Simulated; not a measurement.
# Na4N8P4, a composed functional: a self-consistent calculation at fixed positions

Program: an electronic-structure code (development build), plane waves with its own PAW datasets. The cell is a slab in vacuum. It was generated, and needn't be a real material.

## Input

Lengths are in Å, energies in eV and positions fractional. Keys for the starting density, mixing and convergence are left out.

```yaml
crystal:
  lattice:
    - [4.924049, 0.0, 0.0]
    - [-0.001999, -4.920569, 0.0]
    - [0.0, 0.0, 15.573536]
  atoms:
    - { symbol: Na, position: [0.319013, 0.698457, 0.090228] }
    - { symbol: Na, position: [0.823744, 0.193619, 0.305797] }
    - { symbol: Na, position: [0.815649, 0.686282, 0.188027] }
    - { symbol: Na, position: [0.292196, 0.180288, 0.409932] }
    - { symbol: "N", position: [0.055821, 0.315267, 0.143486] }
    - { symbol: "N", position: [0.551035, 0.816271, 0.371832] }
    - { symbol: "N", position: [0.676815, 0.43252, 0.021928] }
    - { symbol: "N", position: [0.196343, 0.925139, 0.248794] }
    - { symbol: "N", position: [0.553472, 0.067242, 0.136711] }
    - { symbol: "N", position: [0.05758, 0.562402, 0.360591] }
    - { symbol: "N", position: [0.957553, 0.935351, 0.032037] }
    - { symbol: "N", position: [0.448614, 0.438089, 0.252501] }
    - { symbol: P, position: [0.82202, 0.199093, 0.079766] }
    - { symbol: P, position: [0.33226, 0.697554, 0.302376] }
    - { symbol: P, position: [0.316625, 0.187009, 0.187572] }
    - { symbol: P, position: [0.825383, 0.672148, 0.418739] }
kpoints:
  mp_grid: { grid: [4, 4, 1], shift: [0.5, 0.5, 0.0] }
magnetization:
  spin_polarized: false
scf:
  occupations: { method: fermi_dirac }
  lower_state_search: "off"
hamiltonian:
  pseudopotentials: { kind: paw }
  xc: { exchange: r2scan, correlation: pbesol }
basis:
  ecutwfc: 500
```

## Result

- Free energy: -12098.2535 eV per cell, -756.1408 eV per atom (its zero depends on the PAW datasets)
- Energy extrapolated to zero smearing: -12098.1344 eV per cell
- Valence electrons: 96
- k-points at the start of the run: 8
- Spin: not polarised

Electrons near each atom are the smooth valence density's integral over a sphere (radii in Å: Na 1.40, N 1.02, P 1.39). The spheres may overlap, only waves up to 11 Å⁻¹ are summed, and the values aren't ionic charges.

| Atom | Electrons |
|---|---|
| Na 1 | 8.48 |
| Na 2 | 8.48 |
| Na 3 | 8.51 |
| Na 4 | 8.34 |
| N 5 | 5.46 |
| N 6 | 5.30 |
| N 7 | 4.76 |
| N 8 | 5.45 |
| N 9 | 5.44 |
| N 10 | 5.35 |
| N 11 | 4.77 |
| N 12 | 5.37 |
| P 13 | 7.55 |
| P 14 | 7.83 |
| P 15 | 7.81 |
| P 16 | 6.00 |

Long-wave Fourier components of the smooth valence density, as its integral over the cell times exp(-iG·r), in electrons:

| h k l | d, Å | Re | Im |
|---|---|---|---|
| 0 0 1 | 15.573 | 10.2 | -66.0 |
| 0 0 2 | 7.787 | -10.5 | -3.67 |
| 0 0 3 | 5.191 | 6.62 | -16.8 |
| 1 0 0 | 4.924 | 0.84 | -0.91 |
| 0 1 0 | 4.921 | -0.14 | 0.56 |
| 1 0 1 | 4.695 | -0.98 | 5.19 |
| 1 0 -1 | 4.695 | 3.45 | 5.45 |
| 0 1 1 | 4.692 | -0.74 | 2.60 |
| 0 1 -1 | 4.692 | -1.08 | 2.51 |
| 1 0 2 | 4.162 | 2.03 | 0.58 |
| 1 0 -2 | 4.162 | -2.06 | 0.77 |
| 0 1 2 | 4.160 | 4.27 | 1.47 |
| 0 1 -2 | 4.160 | -3.19 | 0.10 |
| 0 0 4 | 3.893 | -10.6 | -3.48 |

This state isn't known to be the ground state.
